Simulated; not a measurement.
# Os4P8, r2SCAN: a self-consistent calculation at fixed positions

Program: an electronic-structure code (development build), plane waves with its own PAW datasets. The cell is a slab in vacuum. It was generated, and needn't be a real material.

## Input

Lengths are in Å, energies in eV and positions fractional. Keys for the starting density, mixing and convergence are left out.

```yaml
crystal:
  lattice:
    - [5.928793, 0.0, 0.0]
    - [-0.008363, 6.157954, 0.0]
    - [0.0, 0.0, 15.534403]
  atoms:
    - { symbol: Os, position: [0.070509, 0.974136, 0.065807] }
    - { symbol: Os, position: [0.329544, 0.933201, 0.272962] }
    - { symbol: Os, position: [0.603808, 0.489937, 0.064083] }
    - { symbol: Os, position: [0.892932, 0.430472, 0.242503] }
    - { symbol: P, position: [0.245454, 0.381106, 0.051227] }
    - { symbol: P, position: [0.478384, 0.370761, 0.223966] }
    - { symbol: P, position: [0.001208, 0.643824, 0.11932] }
    - { symbol: P, position: [0.267693, 0.560634, 0.290198] }
    - { symbol: P, position: [0.785041, 0.113681, 0.064894] }
    - { symbol: P, position: [0.998334, 0.096979, 0.224906] }
    - { symbol: P, position: [0.530288, 0.850755, 0.119679] }
    - { symbol: P, position: [0.765169, 0.819034, 0.263358] }
kpoints:
  mp_grid: { grid: [3, 3, 1], shift: [0.0, 0.5, 0.0] }
magnetization:
  spin_polarized: false
scf:
  occupations: { method: methfessel_paxton, width: 0.0345 }
  lower_state_search: "off"
hamiltonian:
  pseudopotentials: { kind: paw }
  xc: r2scan
basis:
  ecutwfc: 500
```

## Result

- Free energy: -51654.4095 eV per cell, -4304.5341 eV per atom (its zero depends on the PAW datasets)
- Energy extrapolated to zero smearing: -51654.4088 eV per cell
- Valence electrons: 104
- k-points at the start of the run: 5
- Spin: not polarised

Electrons near each atom are the smooth valence density's integral over a sphere (radii in Å: Os 1.40, P 1.39). The spheres may overlap, only waves up to 11 Å⁻¹ are summed, and the values aren't ionic charges.

| Atom | Electrons |
|---|---|
| Os 1 | 15.36 |
| Os 2 | 14.72 |
| Os 3 | 14.81 |
| Os 4 | 15.04 |
| P 5 | 4.52 |
| P 6 | 4.74 |
| P 7 | 4.82 |
| P 8 | 4.93 |
| P 9 | 5.61 |
| P 10 | 5.13 |
| P 11 | 4.47 |
| P 12 | 4.45 |

Long-wave Fourier components of the smooth valence density, as the integral over the cell of the density times exp(-iG·r), in electrons:

| h k l | d, Å | Re | Im |
|---|---|---|---|
| 0 0 1 | 15.534 | 43.1 | -72.4 |
| 0 0 2 | 7.767 | -17.7 | -32.5 |
| 0 1 0 | 6.158 | -1.55 | 2.07 |
| 1 0 0 | 5.929 | 6.57 | -0.92 |
| 0 1 1 | 5.725 | 0.73 | -0.54 |
| 0 1 -1 | 5.725 | -4.31 | -2.68 |
| 1 0 1 | 5.539 | 1.60 | -0.06 |
| 1 0 -1 | 5.539 | 5.75 | 10.3 |
| 0 0 3 | 5.178 | 11.1 | 0.81 |
| 0 1 2 | 4.825 | -0.51 | 0.88 |
| 0 1 -2 | 4.825 | 1.89 | -4.28 |
| 1 0 2 | 4.713 | 4.51 | -0.43 |
| 1 0 -2 | 4.713 | -9.86 | 8.72 |
| 1 -1 0 | 4.274 | 2.00 | -15.5 |

This state isn't known to be the ground state.
